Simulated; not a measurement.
# Au4Sm2Ge4, r2SCAN +U: a self-consistent calculation at fixed positions

Program: an electronic-structure code (development build), plane waves with its own PAW datasets. The cell is a known structure type with other elements put in, at an estimated volume. It was generated, and needn't be a real material.

## Input

Lengths are in Å, energies in eV and positions fractional. Keys for the starting density, mixing and convergence are left out.

```yaml
crystal:
  lattice:
    - [2.17252022, 6.51756067, -5.04104247]
    - [4.34504045, 0.0, 0.0]
    - [-2.17252022, 2.17252022, 5.04104247]
  atoms:
    - { symbol: Au, position: [0.125, 0.25, 0.625] }
    - { symbol: Au, position: [0.625, 0.25, 0.125] }
    - { symbol: Au, position: [0.375, 0.75, 0.875] }
    - { symbol: Au, position: [0.875, 0.75, 0.375] }
    - { symbol: Sm, position: [0.0, 0.0, 0.0], spin: 5.0 }
    - { symbol: Sm, position: [0.5, 0.0, 0.5], spin: -5.0 }
    - { symbol: Ge, position: [0.3185, 0.363, 0.0445] }
    - { symbol: Ge, position: [0.8185, 0.363, 0.5445] }
    - { symbol: Ge, position: [0.1815, 0.637, 0.4555] }
    - { symbol: Ge, position: [0.6815, 0.637, 0.9555] }
kpoints:
  mp_grid: { grid: [3, 5, 4], shift: [0.5, 0.0, 0.5] }
magnetization:
  spin_polarized: true
scf:
  occupations: { method: fermi_dirac }
hamiltonian:
  pseudopotentials: { kind: paw }
  xc: r2scan
  hubbard: { projectors: atomic, sites: [{ species: Sm, l: f, u_eff: 4.48 }] }
basis:
  ecutwfc: 500
```

## Result

- Free energy: -86384.7172 eV per cell, -8638.4717 eV per atom (its zero depends on the PAW datasets)
- Energy extrapolated to zero smearing: -86384.6557 eV per cell
- Valence electrons: 164
- k-points at the start of the run: 30
- Spin: collinear
- Total spin moment of the cell: about 0.0 μB

Electrons near each atom are the smooth valence density's integral over a sphere (radii in Å: Au 1.40, Sm 1.40, Ge 1.40). The spheres may overlap, only waves up to 11 Å⁻¹ are summed, and the values aren't ionic charges. The spin moments are the program's own, from other spheres that don't overlap.

| Atom | Electrons | Spin moment, μB |
|---|---|---|
| Au 1 | 18.25 | 0.00 |
| Au 2 | 18.25 | 0.00 |
| Au 3 | 18.25 | 0.00 |
| Au 4 | 18.25 | 0.00 |
| Sm 5 | 13.83 | 5.88 |
| Sm 6 | 13.83 | -5.88 |
| Ge 7 | 13.36 | 0.00 |
| Ge 8 | 13.36 | 0.00 |
| Ge 9 | 13.36 | 0.00 |
| Ge 10 | 13.36 | 0.00 |

Long-wave Fourier components of the smooth valence density, as its integral over the cell times exp(-iG·r), in electrons:

| h k l | d, Å | Re | Im |
|---|---|---|---|
| 1 0 -1 | 5.041 | -45.5 | 0.00 |
| 0 1 0 | 3.990 | -6.97 | 0.00 |
| 1 1 -1 | 3.990 | -6.97 | 0.00 |
| 2 0 0 | 3.990 | -6.99 | 0.00 |
| 1 0 1 | 3.990 | -7.00 | 0.00 |
| 1 -1 1 | 3.072 | 9.27 | 0.00 |
| 2 1 0 | 3.072 | 9.28 | 0.00 |
| 1 -1 -1 | 2.658 | 46.0 | 0.00 |
| 2 1 -2 | 2.658 | 46.0 | 0.00 |
| 3 0 -1 | 2.658 | 46.0 | 0.00 |
| 0 0 2 | 2.658 | 46.0 | 0.00 |
| 2 -1 0 | 2.623 | 51.1 | 0.00 |
| 3 1 -1 | 2.623 | 51.1 | 0.00 |
| 0 1 -2 | 2.623 | 51.1 | 0.00 |

This state isn't known to be the ground state. An open f shell has many self-consistent states, and a run often ends in a higher one.
